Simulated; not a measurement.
# Fe4As4S4, r2SCAN with spin-orbit coupling: a self-consistent calculation at fixed positions

Program: an electronic-structure code (development build), plane waves with its own PAW datasets. The cell is strained, with displaced atoms. It was generated, and needn't be a real material.

## Input

Lengths are in Å, energies in eV and positions fractional. Keys for the starting density, mixing and convergence are left out.

```yaml
crystal:
  lattice:
    - [5.816783, -0.103964, 0.042224]
    - [-0.102633, 5.492535, -0.024341]
    - [-2.174297, 0.016561, 5.366668]
  atoms:
    - { symbol: Fe, position: [0.277183, 0.004949, 0.300837] }
    - { symbol: Fe, position: [0.7291, 0.001734, 0.752602] }
    - { symbol: Fe, position: [0.30298, 0.513224, 0.822057] }
    - { symbol: Fe, position: [0.716497, 0.495019, 0.232749] }
    - { symbol: As, position: [0.170772, 0.369245, 0.374368] }
    - { symbol: As, position: [0.835093, 0.608092, 0.646714] }
    - { symbol: As, position: [0.165424, 0.143025, 0.846698] }
    - { symbol: As, position: [0.841581, 0.866557, 0.120512] }
    - { symbol: S, position: [0.350305, 0.633187, 0.181863] }
    - { symbol: S, position: [0.655764, 0.378926, 0.800102] }
    - { symbol: S, position: [0.315273, 0.868303, 0.669012] }
    - { symbol: S, position: [0.655322, 0.133152, 0.33256] }
kpoints:
  mp_grid: { grid: [4, 4, 4], shift: [0.0, 0.0, 0.0] }
magnetization:
  noncollinear: true
  spin_orbit: true
scf:
  occupations: { method: fermi_dirac, width: 0.0148 }
hamiltonian:
  pseudopotentials: { kind: paw_fr }
  xc: r2scan
basis:
  ecutwfc: 500
```

## Result

- Free energy: -41008.3900 eV per cell, -3417.3658 eV per atom (its zero depends on the PAW datasets)
- Energy extrapolated to zero smearing: -41008.3899 eV per cell
- Valence electrons: 148
- k-points at the start of the run: 36
- Spin: spinor wavefunctions, with every site's spin moment under 0.01 μB

Electrons near each atom are the smooth valence density's integral over a sphere (radii in Å: Fe 1.40, As 1.40, S 1.32). The spheres may overlap, only waves up to 11 Å⁻¹ are summed, and the values aren't ionic charges.

| Atom | Electrons |
|---|---|
| Fe 1 | 16.47 |
| Fe 2 | 16.45 |
| Fe 3 | 16.67 |
| Fe 4 | 16.46 |
| As 5 | 14.34 |
| As 6 | 14.60 |
| As 7 | 14.42 |
| As 8 | 14.44 |
| S 9 | 5.75 |
| S 10 | 5.86 |
| S 11 | 5.74 |
| S 12 | 5.61 |

Long-wave Fourier components of the smooth valence density, as its integral over the cell times exp(-iG·r), in electrons:

| h k l | d, Å | Re | Im |
|---|---|---|---|
| 0 1 0 | 5.490 | -2.29 | -1.52 |
| 1 0 0 | 5.404 | 4.89 | -0.23 |
| 0 0 1 | 5.382 | 2.26 | 2.38 |
| 1 0 -1 | 4.800 | 0.93 | 1.55 |
| 1 -1 0 | 3.925 | 21.9 | -1.19 |
| 0 1 -1 | 3.859 | 5.61 | 2.85 |
| 0 1 1 | 3.827 | 5.69 | 4.25 |
| 1 1 0 | 3.782 | -15.6 | -1.47 |
| 1 -1 -1 | 3.660 | 37.4 | 7.59 |
| 1 1 -1 | 3.569 | 33.4 | 8.82 |
| 1 0 1 | 3.260 | -2.33 | 3.28 |
| 2 0 -1 | 2.878 | 2.94 | 4.60 |
| 1 0 -2 | 2.868 | -35.4 | -0.97 |
| 1 -1 1 | 2.837 | -7.50 | 8.12 |

A later search on this cell and these settings reached a state 6.3 meV per atom lower, so the state above isn't the ground state.
